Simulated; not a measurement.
# Si2Pt2Gd, r2SCAN with spin-orbit coupling: a self-consistent calculation at fixed positions

Program: an electronic-structure code (development build), plane waves with its own PAW datasets. The cell is a known structure type with other elements put in, at an estimated volume. It was generated, and needn't be a real material.

## Input

Lengths are in Å, energies in eV and positions fractional. Keys for the starting density, mixing and convergence are left out.

```yaml
crystal:
  lattice:
    - [0.0, 4.281319, 0.0]
    - [4.281319, 0.0, 0.0]
    - [2.14066, 2.14066, -4.907474]
  atoms:
    - { symbol: Si, position: [0.375, 0.375, 0.25] }
    - { symbol: Si, position: [0.625, 0.625, 0.75] }
    - { symbol: Pt, position: [0.75, 0.25, 0.5] }
    - { symbol: Pt, position: [0.25, 0.75, 0.5] }
    - { symbol: Gd, position: [0.0, 0.0, 0.0], spin: 7, spin_axis: [-0.67659, 0.73634, -0.00598] }
kpoints:
  mp_grid: { grid: [5, 5, 4], shift: [0.5, 0.5, 0.5] }
magnetization:
  noncollinear: true
  spin_orbit: true
scf:
  occupations: { method: fermi_dirac }
hamiltonian:
  pseudopotentials: { kind: paw_fr }
  xc: r2scan
basis:
  ecutwfc: 500
```

## Result

- Free energy: -35634.2319 eV per cell, -7126.8464 eV per atom (its zero depends on the PAW datasets)
- Energy extrapolated to zero smearing: -35634.1878 eV per cell
- Valence electrons: 62
- k-points at the start of the run: 50
- Spin: spinor wavefunctions
- Total spin moment of the cell: about (-4.8, 5.3, 0.0) μB

Electrons near each atom are the smooth valence density's integral over a sphere (radii in Å: Si 1.40, Pt 1.40, Gd 1.40). The spheres may overlap, only waves up to 11 Å⁻¹ are summed, and the values aren't ionic charges. The spin moments are the program's own, under a smooth weight round each atom that overlaps its neighbours', so an atom can show some of a neighbour's spin and they needn't add up to the total.

| Atom | Electrons | Spin moment (x, y, z), μB |
|---|---|---|
| Si 1 | 3.73 | 0.00, -0.01, 0.00 |
| Si 2 | 3.73 | 0.00, -0.01, 0.00 |
| Pt 3 | 17.22 | -0.01, 0.01, 0.00 |
| Pt 4 | 17.22 | -0.01, 0.01, 0.00 |
| Gd 5 | 15.60 | -4.56, 4.96, -0.04 |

Long-wave Fourier components of the smooth valence density, as the integral over the cell of the density times exp(-iG·r), in electrons:

| h k l | d, Å | Re | Im |
|---|---|---|---|
| 0 0 1 | 4.907 | -15.4 | 0.00 |
| 0 1 1 | 3.924 | 9.88 | 0.00 |
| 1 0 1 | 3.924 | 9.88 | 0.00 |
| 0 1 0 | 3.924 | 9.88 | 0.00 |
| 1 0 0 | 3.924 | 9.88 | 0.00 |
| 1 -1 0 | 3.027 | -9.42 | 0.00 |
| 1 1 1 | 3.027 | -9.42 | 0.00 |
| 0 1 2 | 2.599 | 9.87 | 0.00 |
| 1 0 2 | 2.599 | 9.87 | 0.00 |
| 0 1 -1 | 2.599 | 9.88 | 0.00 |
| 1 0 -1 | 2.599 | 9.88 | 0.00 |
| 1 1 2 | 2.576 | 27.4 | 0.00 |
| 1 -1 1 | 2.576 | 27.4 | 0.00 |
| 1 -1 -1 | 2.576 | 27.4 | 0.00 |

This state isn't known to be the ground state.
